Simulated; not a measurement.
# Sb2Se4Pd4, r2SCAN: a self-consistent calculation at fixed positions

Program: an electronic-structure code (development build), plane waves with its own PAW datasets. The cell is a known structure type with other elements put in, at an estimated volume. It was generated, and needn't be a real material.

## Input

Lengths are in Å, energies in eV and positions fractional. Keys for the starting density, mixing and convergence are left out.

```yaml
crystal:
  lattice:
    - [3.865855, 0.0, 0.0]
    - [-1.932927, 3.347931, 0.0]
    - [0.0, 0.0, 15.485209]
  atoms:
    - { symbol: Sb, position: [0.3333, 0.6667, 0.25] }
    - { symbol: Sb, position: [0.6666, 0.3333, 0.75] }
    - { symbol: Se, position: [0.3333, 0.6667, 0.58729] }
    - { symbol: Se, position: [0.6666, 0.3333, 0.08729] }
    - { symbol: Se, position: [0.3333, 0.6667, 0.91271] }
    - { symbol: Se, position: [0.6667, 0.3334, 0.41271] }
    - { symbol: Pd, position: [0.0, 0.0, 0.1658] }
    - { symbol: Pd, position: [0.0, 0.0, 0.6658] }
    - { symbol: Pd, position: [0.0, 0.0, 0.3342] }
    - { symbol: Pd, position: [0.0, 0.0, 0.8342] }
kpoints:
  mp_grid: { grid: [5, 5, 2], shift: [0.0, 0.0, 0.0] }
magnetization:
  spin_polarized: false
scf:
  occupations: { method: fermi_dirac }
  lower_state_search: "off"
hamiltonian:
  pseudopotentials: { kind: paw }
  xc: r2scan
basis:
  ecutwfc: 500
```

## Result

- Free energy: -62856.2217 eV per cell, -6285.6222 eV per atom (its zero depends on the PAW datasets)
- Energy extrapolated to zero smearing: -62856.1423 eV per cell
- Valence electrons: 166
- k-points at the start of the run: 26
- Spin: not polarised

Electrons near each atom are the smooth valence density's integral over a sphere (radii in Å: Sb 1.40, Se 1.40, Pd 1.40). The spheres may overlap, only waves up to 11 Å⁻¹ are summed, and the values aren't ionic charges.

| Atom | Electrons |
|---|---|
| Sb 1 | 13.33 |
| Sb 2 | 13.33 |
| Se 3 | 14.97 |
| Se 4 | 14.97 |
| Se 5 | 14.97 |
| Se 6 | 14.97 |
| Pd 7 | 17.70 |
| Pd 8 | 17.70 |
| Pd 9 | 17.70 |
| Pd 10 | 17.70 |

Long-wave Fourier components of the smooth valence density, as its integral over the cell times exp(-iG·r), in electrons:

| h k l | d, Å | Re | Im |
|---|---|---|---|
| 0 0 2 | 7.743 | -32.6 | 0.00 |
| 0 0 4 | 3.871 | -36.2 | 0.00 |
| 0 1 0 | 3.348 | 17.7 | 0.00 |
| 1 0 0 | 3.348 | 17.6 | -0.01 |
| 1 -1 0 | 3.348 | 17.6 | -0.01 |
| 0 1 1 | 3.272 | -4.30 | 0.00 |
| 0 1 -1 | 3.272 | 4.31 | -0.01 |
| 1 0 1 | 3.272 | 4.31 | 0.00 |
| 1 0 -1 | 3.272 | -4.32 | 0.00 |
| 1 -1 1 | 3.272 | -4.31 | 0.00 |
| 1 -1 -1 | 3.272 | 4.31 | 0.00 |
| 0 1 2 | 3.073 | -24.4 | 0.00 |
| 0 1 -2 | 3.073 | -24.4 | 0.01 |
| 1 0 2 | 3.073 | -24.4 | 0.01 |

This state isn't known to be the ground state.
